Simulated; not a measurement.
# Ag5Ba2ZnSe6, PBE: a self-consistent calculation at fixed positions

Program: an electronic-structure code (development build), plane waves with its own PAW datasets. The cell is a known structure type with other elements put in, then strained and with its atoms displaced. It was generated, and needn't be a real material.

## Input

Lengths are in Å, energies in eV and positions fractional. Keys for the starting density, mixing and convergence are left out.

```yaml
crystal:
  lattice:
    - [0.016, 4.130535, 0.010102]
    - [6.969553, -2.038957, 0.034383]
    - [0.879989, -0.023133, -11.106582]
  atoms:
    - { symbol: Ag, position: [0.004574, 0.021709, 0.747065] }
    - { symbol: Ag, position: [0.019614, 0.978884, 0.261205] }
    - { symbol: Ag, position: [0.990553, 0.003421, 0.01905] }
    - { symbol: Ba, position: [0.248701, 0.497634, 0.281705] }
    - { symbol: Ba, position: [0.724621, 0.505308, 0.722228] }
    - { symbol: Zn, position: [0.506799, 0.004398, 0.498185] }
    - { symbol: Se, position: [0.166842, 0.302849, 0.912046] }
    - { symbol: Se, position: [0.833653, 0.705839, 0.099469] }
    - { symbol: Se, position: [0.095292, 0.252445, 0.556976] }
    - { symbol: Se, position: [0.864058, 0.755066, 0.453803] }
    - { symbol: Ag, position: [0.388299, 0.698195, 0.961081] }
    - { symbol: Ag, position: [0.653886, 0.303503, 0.027569] }
    - { symbol: Se, position: [0.446087, 0.826588, 0.743798] }
    - { symbol: Se, position: [0.590701, 0.184523, 0.259413] }
kpoints:
  mp_grid: { grid: [5, 3, 2], shift: [0.5, 0.5, 0.0] }
magnetization:
  spin_polarized: false
scf:
  occupations: { method: fermi_dirac, width: 0.0181 }
  lower_state_search: "off"
hamiltonian:
  pseudopotentials: { kind: paw }
  xc: pbe
basis:
  ecutwfc: 420
```

## Result

- Free energy: -85991.9725 eV per cell, -6142.2837 eV per atom (its zero depends on the PAW datasets)
- Energy extrapolated to zero smearing: -85991.9694 eV per cell
- Valence electrons: 223
- k-points at the start of the run: 16
- Spin: not polarised

Electrons near each atom are the smooth valence density's integral over a sphere (radii in Å: Ag 1.40, Ba 1.40, Zn 1.40, Se 1.40). The spheres may overlap, only waves up to 11 Å⁻¹ are summed, and the values aren't ionic charges.

| Atom | Electrons |
|---|---|
| Ag 1 | 18.22 |
| Ag 2 | 18.24 |
| Ag 3 | 18.46 |
| Ba 4 | 7.42 |
| Ba 5 | 7.42 |
| Zn 6 | 10.87 |
| Se 7 | 15.41 |
| Se 8 | 15.46 |
| Se 9 | 15.01 |
| Se 10 | 15.00 |
| Ag 11 | 18.20 |
| Ag 12 | 18.24 |
| Se 13 | 15.28 |
| Se 14 | 15.21 |

Long-wave Fourier components of the smooth valence density, as its integral over the cell times exp(-iG·r), in electrons:

| h k l | d, Å | Re | Im |
|---|---|---|---|
| 0 0 1 | 11.111 | 32.3 | -0.88 |
| 0 1 0 | 6.959 | 40.1 | -0.73 |
| 0 1 1 | 6.103 | -15.5 | -2.70 |
| 0 1 -1 | 5.712 | -7.36 | 1.20 |
| 0 0 2 | 5.556 | 16.2 | -1.25 |
| 0 1 2 | 4.506 | -21.0 | -4.23 |
| 0 1 -2 | 4.194 | -15.7 | 1.02 |
| 1 0 0 | 3.968 | 23.2 | 6.67 |
| 1 -1 0 | 3.951 | 35.3 | 5.69 |
| 1 0 1 | 3.757 | 19.0 | -3.63 |
| 1 -1 -1 | 3.753 | 40.1 | 1.29 |
| 1 0 -1 | 3.718 | -23.8 | 4.18 |
| 0 0 3 | 3.704 | 21.1 | -1.51 |
| 1 -1 1 | 3.693 | -24.3 | 1.23 |

This state isn't known to be the ground state.
